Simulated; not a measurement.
# BiKO6Li6, a composed functional: a self-consistent calculation at fixed positions

Program: an electronic-structure code (development build), plane waves with its own PAW datasets. The cell is a slab in vacuum. It was generated, and needn't be a real material.

## Input

Lengths are in Å, energies in eV and positions fractional. Keys for the starting density, mixing and convergence are left out.

```yaml
crystal:
  lattice:
    - [5.542283, 0.0, 0.0]
    - [-0.930507, -5.280991, 0.0]
    - [0.0, 0.0, 12.191445]
  atoms:
    - { symbol: Bi, position: [0.812792, 0.82076, 0.238236] }
    - { symbol: K, position: [0.472543, 0.489045, 0.028973] }
    - { symbol: O, position: [0.988124, 0.68127, 0.353498] }
    - { symbol: O, position: [0.631008, 0.030011, 0.346084] }
    - { symbol: O, position: [0.126402, 0.147287, 0.198678] }
    - { symbol: O, position: [0.631983, 0.999488, 0.126325] }
    - { symbol: O, position: [0.501703, 0.554485, 0.28123] }
    - { symbol: O, position: [0.000794, 0.635538, 0.123433] }
    - { symbol: Li, position: [0.912174, 0.275741, 0.095058] }
    - { symbol: Li, position: [0.17461, 0.517593, 0.237427] }
    - { symbol: Li, position: [0.353356, 0.782428, 0.386868] }
    - { symbol: Li, position: [0.68791, 0.411963, 0.384328] }
    - { symbol: Li, position: [0.464824, 0.191275, 0.244404] }
    - { symbol: Li, position: [0.280517, 0.93018, 0.100548] }
kpoints:
  mp_grid: { grid: [4, 4, 1], shift: [0.5, 0.5, 0.0] }
magnetization:
  spin_polarized: false
scf:
  occupations: { method: fermi_dirac }
  lower_state_search: "off"
hamiltonian:
  pseudopotentials: { kind: paw }
  xc: { exchange: { rpw86: 0.89, b88: 0.11 }, correlation: pbe }
basis:
  ecutwfc: 420
```

## Result

- Free energy: -18709.3419 eV per cell, -1336.3816 eV per atom (its zero depends on the PAW datasets)
- Energy extrapolated to zero smearing: -18709.3397 eV per cell
- Valence electrons: 78
- k-points at the start of the run: 8
- Spin: not polarised

Electrons near each atom are the smooth valence density's integral over a sphere (radii in Å: Bi 1.40, K 1.40, O 0.95, Li 1.40). The spheres may overlap, only waves up to 11 Å⁻¹ are summed, and the values aren't ionic charges.

| Atom | Electrons |
|---|---|
| Bi 1 | 13.33 |
| K 2 | 7.82 |
| O 3 | 5.72 |
| O 4 | 5.68 |
| O 5 | 5.64 |
| O 6 | 5.69 |
| O 7 | 5.72 |
| O 8 | 5.68 |
| Li 9 | 3.46 |
| Li 10 | 4.00 |
| Li 11 | 3.20 |
| Li 12 | 3.31 |
| Li 13 | 3.94 |
| Li 14 | 3.37 |

Long-wave Fourier components of the smooth valence density, as its integral over the cell times exp(-iG·r), in electrons:

| h k l | d, Å | Re | Im |
|---|---|---|---|
| 0 0 1 | 12.191 | 12.2 | -58.4 |
| 0 0 2 | 6.096 | -21.5 | -6.79 |
| 1 0 0 | 5.458 | -2.44 | 11.0 |
| 0 1 0 | 5.281 | 0.04 | 13.5 |
| 1 0 1 | 4.982 | 9.00 | -4.58 |
| 1 0 -1 | 4.982 | -10.9 | -0.71 |
| 0 1 1 | 4.846 | 9.13 | -7.00 |
| 0 1 -1 | 4.846 | -14.0 | 1.34 |
| 1 -1 0 | 4.175 | 6.90 | 0.13 |
| 1 0 2 | 4.066 | -9.19 | -12.4 |
| 1 0 -2 | 4.066 | -2.86 | -0.21 |
| 0 0 3 | 4.064 | 4.97 | -0.59 |
| 0 1 2 | 3.991 | -11.5 | -10.6 |
| 0 1 -2 | 3.991 | -3.56 | -2.78 |

This state isn't known to be the ground state.
